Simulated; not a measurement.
# Ba2FeO6, r2SCAN: a self-consistent calculation at fixed positions

Program: an electronic-structure code (development build), plane waves with its own PAW datasets. The cell is a crystal's, with a point defect. It was generated, and needn't be a real material.

## Input

Lengths are in Å, energies in eV and positions fractional. Keys for the starting density, mixing and convergence are left out.

```yaml
crystal:
  lattice:
    - [-0.014677, 4.125811, 4.098739]
    - [4.114425, 0.002665, 4.081397]
    - [4.118097, 4.112141, -0.001007]
  atoms:
    - { symbol: Ba, position: [0.274055, 0.168315, 0.231638] }
    - { symbol: Ba, position: [0.722719, 0.750821, 0.71871] }
    - { symbol: Fe, position: [0.467618, 0.490415, 0.530824] }
    - { symbol: O, position: [0.73, 0.263236, 0.270323] }
    - { symbol: O, position: [0.267502, 0.753394, 0.243392] }
    - { symbol: O, position: [0.336662, 0.675721, 0.778243] }
    - { symbol: O, position: [0.751619, 0.24871, 0.778104] }
    - { symbol: O, position: [0.248158, 0.329802, 0.674279] }
    - { symbol: O, position: [0.772853, 0.765782, 0.222401] }
kpoints:
  mp_grid: { grid: [4, 4, 4], shift: [0.5, 0.0, 0.0] }
magnetization:
  spin_polarized: false
scf:
  occupations: { method: fermi_dirac }
  lower_state_search: "off"
hamiltonian:
  pseudopotentials: { kind: paw }
  xc: r2scan
basis:
  ecutwfc: 500
```

## Result

- Free energy: -19820.9179 eV per cell, -2202.3242 eV per atom (its zero depends on the PAW datasets)
- Energy extrapolated to zero smearing: -19820.7332 eV per cell
- Valence electrons: 72
- k-points at the start of the run: 32
- Spin: not polarised

Electrons near each atom are the smooth valence density's integral over a sphere (radii in Å: Ba 1.40, Fe 1.40, O 0.95). The spheres may overlap, only waves up to 11 Å⁻¹ are summed, and the values aren't ionic charges.

| Atom | Electrons |
|---|---|
| Ba 1 | 7.40 |
| Ba 2 | 7.43 |
| Fe 3 | 17.03 |
| O 4 | 5.44 |
| O 5 | 5.49 |
| O 6 | 5.55 |
| O 7 | 5.39 |
| O 8 | 5.68 |
| O 9 | 5.37 |

Long-wave Fourier components of the smooth valence density, as its integral over the cell times exp(-iG·r), in electrons:

| h k l | d, Å | Re | Im |
|---|---|---|---|
| 1 0 0 | 4.764 | -18.3 | -1.91 |
| 0 0 1 | 4.743 | -13.7 | 1.75 |
| 1 1 1 | 4.741 | -12.4 | -1.41 |
| 0 1 0 | 4.737 | -15.1 | 0.16 |
| 0 1 1 | 4.124 | 13.7 | -6.81 |
| 1 0 1 | 4.118 | 10.9 | -1.18 |
| 1 1 0 | 4.090 | 13.3 | 3.39 |
| 1 -1 0 | 2.918 | 9.48 | 5.38 |
| 1 0 -1 | 2.910 | 8.86 | 7.16 |
| 1 1 2 | 2.910 | 7.91 | 9.04 |
| 2 1 1 | 2.908 | 6.78 | 5.35 |
| 1 2 1 | 2.898 | 7.69 | 6.70 |
| 0 1 -1 | 2.896 | 9.30 | 10.4 |
| 1 -1 -1 | 2.490 | -3.81 | -5.26 |

This state isn't known to be the ground state.
